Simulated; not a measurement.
# CH4, RPBE: a self-consistent calculation at fixed positions

Program: an electronic-structure code (development build), plane waves with its own PAW datasets. The system is an isolated atom, molecule or cluster in a periodic box.

## Input

Lengths are in Å, energies in eV and positions fractional. Keys for the starting density, mixing and convergence are left out.

```yaml
crystal:
  lattice:
    - [12.523306, 0.0, 0.0]
    - [0.0, 12.569214, 0.0]
    - [0.0, 0.0, 12.506336]
  atoms:
    - { symbol: C, position: [0.518339724, 0.488936485, 0.51943007] }
    - { symbol: H, position: [0.531553473, 0.486567089, 0.437457498] }
    - { symbol: H, position: [0.436864709, 0.480688106, 0.53350802] }
    - { symbol: H, position: [0.529030403, 0.56473091, 0.559090108] }
    - { symbol: H, position: [0.563135291, 0.43526909, 0.562542502] }
kpoints:
  mp_grid: { grid: [1, 1, 1], shift: [0.0, 0.0, 0.0] }
magnetization:
  spin_polarized: false
scf:
  occupations: { method: cold, width: 0.0446 }
  lower_state_search: "off"
hamiltonian:
  pseudopotentials: { kind: paw }
  xc: rpbe
basis:
  ecutwfc: 420
```

## Result

- Free energy: -317.3154 eV per cell, -63.4631 eV per atom (its zero depends on the PAW datasets)
- Energy extrapolated to zero smearing: -317.3154 eV per cell
- Valence electrons: 8
- k-points at the start of the run: 1
- Spin: not polarised

Electrons near each atom are the smooth valence density's integral over a sphere (radii in Å: C 1.06, H 0.66). The spheres may overlap, only waves up to 11 Å⁻¹ are summed, and the values aren't ionic charges.

| Atom | Electrons |
|---|---|
| C 1 | 4.79 |
| H 2 | 0.94 |
| H 3 | 0.94 |
| H 4 | 0.89 |
| H 5 | 0.95 |

Long-wave Fourier components of the smooth valence density, as its integral over the cell times exp(-iG·r), in electrons:

| h k l | d, Å | Re | Im |
|---|---|---|---|
| 0 1 0 | 12.569 | -7.60 | -0.47 |
| 1 0 0 | 12.523 | -7.57 | 0.82 |
| 0 0 1 | 12.506 | -7.53 | 1.02 |
| 1 1 0 | 8.871 | 7.27 | -0.33 |
| 1 -1 0 | 8.871 | 7.14 | -1.18 |
| 0 1 1 | 8.866 | 7.20 | -0.50 |
| 0 1 -1 | 8.866 | 7.12 | 1.39 |
| 1 0 1 | 8.849 | 7.02 | -1.71 |
| 1 0 -1 | 8.849 | 7.23 | 0.20 |
| 1 1 1 | 7.236 | -6.79 | 1.19 |
| 1 1 -1 | 7.236 | -6.91 | -0.60 |
| 1 -1 1 | 7.236 | -6.61 | 1.96 |
| 1 -1 -1 | 7.236 | -6.84 | 0.24 |
| 0 2 0 | 6.285 | 6.54 | 0.86 |

This state isn't known to be the ground state.
